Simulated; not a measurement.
# Hg4Ge4Er3, PBE: a self-consistent calculation at fixed positions

Program: an electronic-structure code (development build), plane waves with its own PAW datasets. The cell is a known structure type with other elements put in, then strained and with its atoms displaced. It was generated, and needn't be a real material.

## Input

Lengths are in Å, energies in eV and positions fractional. Keys for the starting density, mixing and convergence are left out.

```yaml
crystal:
  lattice:
    - [-0.001577, 0.00443, 4.527915]
    - [0.005243, -7.222506, -0.007046]
    - [7.531562, 3.603566, -2.263053]
  atoms:
    - { symbol: Hg, position: [0.321364, 0.132463, 0.63411] }
    - { symbol: Hg, position: [0.696513, 0.836578, 0.305363] }
    - { symbol: Hg, position: [0.301491, 0.511482, 0.676297] }
    - { symbol: Hg, position: [0.685589, 0.492882, 0.342832] }
    - { symbol: Ge, position: [0.498193, 0.837431, 0.996529] }
    - { symbol: Ge, position: [0.536228, 0.196701, 0.993444] }
    - { symbol: Ge, position: [0.130441, 0.705295, 0.373291] }
    - { symbol: Ge, position: [0.81695, 0.295736, 0.619831] }
    - { symbol: Er, position: [0.918236, 0.474926, 0.996872] }
    - { symbol: Er, position: [0.169777, 0.131426, 0.254574] }
    - { symbol: Er, position: [0.863597, 0.880725, 0.773826] }
kpoints:
  mp_grid: { grid: [4, 3, 3], shift: [0.5, 0.0, 0.5] }
magnetization:
  spin_polarized: false
scf:
  occupations: { method: fermi_dirac }
  lower_state_search: "off"
hamiltonian:
  pseudopotentials: { kind: paw }
  xc: pbe
basis:
  ecutwfc: 420
```

## Result

- Free energy: -108692.3876 eV per cell, -9881.1261 eV per atom (its zero depends on the PAW datasets)
- Energy extrapolated to zero smearing: -108691.5526 eV per cell
- Valence electrons: 202
- k-points at the start of the run: 18
- Spin: not polarised

Electrons near each atom are the smooth valence density's integral over a sphere (radii in Å: Hg 1.40, Ge 1.40, Er 1.40). The spheres may overlap, only waves up to 11 Å⁻¹ are summed, and the values aren't ionic charges.

| Atom | Electrons |
|---|---|
| Hg 1 | 18.82 |
| Hg 2 | 18.94 |
| Hg 3 | 18.78 |
| Hg 4 | 18.79 |
| Ge 5 | 13.05 |
| Ge 6 | 13.02 |
| Ge 7 | 13.33 |
| Ge 8 | 13.09 |
| Er 9 | 20.08 |
| Er 10 | 19.96 |
| Er 11 | 19.96 |

Long-wave Fourier components of the smooth valence density, as its integral over the cell times exp(-iG·r), in electrons:

| h k l | d, Å | Re | Im |
|---|---|---|---|
| 0 0 1 | 7.533 | -6.66 | -1.86 |
| 0 1 0 | 6.516 | -2.37 | -2.75 |
| 0 1 -1 | 6.509 | -7.16 | 1.81 |
| 1 0 -1 | 4.337 | -10.8 | 14.3 |
| 1 0 0 | 4.335 | 1.89 | 11.3 |
| 0 1 1 | 4.126 | 14.9 | 1.79 |
| 0 1 -2 | 4.121 | 18.7 | -9.73 |
| 1 -1 0 | 3.840 | 8.51 | -13.4 |
| 1 1 -1 | 3.833 | 16.4 | -13.0 |
| 0 0 2 | 3.767 | -20.9 | 4.51 |
| 0 2 -1 | 3.611 | 18.8 | 7.34 |
| 1 -1 -1 | 3.423 | -7.84 | 9.46 |
| 1 -1 1 | 3.419 | -33.2 | -3.08 |
| 1 1 0 | 3.417 | -26.3 | -6.20 |

This state isn't known to be the ground state.
